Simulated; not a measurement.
# C4Al2, PBE: a self-consistent calculation at fixed positions

Program: an electronic-structure code (development build), plane waves with its own PAW datasets. The cell is a known structure type with other elements put in, then strained and with its atoms displaced. It was generated, and needn't be a real material.

## Input

Lengths are in Å, energies in eV and positions fractional. Keys for the starting density, mixing and convergence are left out.

```yaml
crystal:
  lattice:
    - [-0.020284, 2.568994, 0.021557]
    - [3.500543, -1.311951, -0.009943]
    - [-0.533715, 1.244698, -5.196583]
  atoms:
    - { symbol: C, position: [0.631236, 0.844873, 0.612861] }
    - { symbol: C, position: [0.413688, 0.135558, 0.401704] }
    - { symbol: C, position: [0.275441, 0.26078, 0.964334] }
    - { symbol: C, position: [0.891697, 0.792497, 0.011448] }
    - { symbol: Al, position: [0.833621, 0.447149, 0.747693] }
    - { symbol: Al, position: [0.257329, 0.609969, 0.302565] }
kpoints:
  mp_grid: { grid: [7, 5, 4], shift: [0.0, 0.5, 0.0] }
magnetization:
  spin_polarized: false
scf:
  occupations: { method: fermi_dirac }
  lower_state_search: "off"
hamiltonian:
  pseudopotentials: { kind: paw }
  xc: pbe
basis:
  ecutwfc: 420
```

## Result

- Free energy: -2063.8963 eV per cell, -343.9827 eV per atom (its zero depends on the PAW datasets)
- Energy extrapolated to zero smearing: -2063.8600 eV per cell
- Valence electrons: 22
- k-points at the start of the run: 71
- Spin: not polarised

Electrons near each atom are the smooth valence density's integral over a sphere (radii in Å: C 1.06, Al 1.40). The spheres may overlap, only waves up to 11 Å⁻¹ are summed, and the values aren't ionic charges.

| Atom | Electrons |
|---|---|
| C 1 | 3.79 |
| C 2 | 3.72 |
| C 3 | 3.98 |
| C 4 | 3.88 |
| Al 5 | 4.48 |
| Al 6 | 3.66 |

Long-wave Fourier components of the smooth valence density, as its integral over the cell times exp(-iG·r), in electrons:

| h k l | d, Å | Re | Im |
|---|---|---|---|
| 0 0 1 | 5.207 | 0.79 | 0.87 |
| 0 1 0 | 3.472 | 2.18 | 0.41 |
| 0 1 -1 | 3.033 | -0.68 | 0.09 |
| 0 1 1 | 2.764 | -2.68 | -0.50 |
| 0 0 2 | 2.603 | 4.02 | 0.75 |
| 1 -1 1 | 2.370 | 1.14 | -0.40 |
| 1 0 0 | 2.361 | -1.65 | -0.23 |
| 1 -1 0 | 2.350 | 3.07 | -1.23 |
| 1 0 1 | 2.309 | 2.02 | -0.73 |
| 0 1 -2 | 2.191 | -2.60 | -0.06 |
| 1 0 -1 | 2.020 | 2.71 | -0.43 |
| 1 -1 2 | 2.005 | 4.25 | -1.07 |
| 0 1 2 | 1.989 | 2.79 | -0.05 |
| 1 -1 -1 | 1.969 | 3.48 | -1.32 |

This state isn't known to be the ground state.
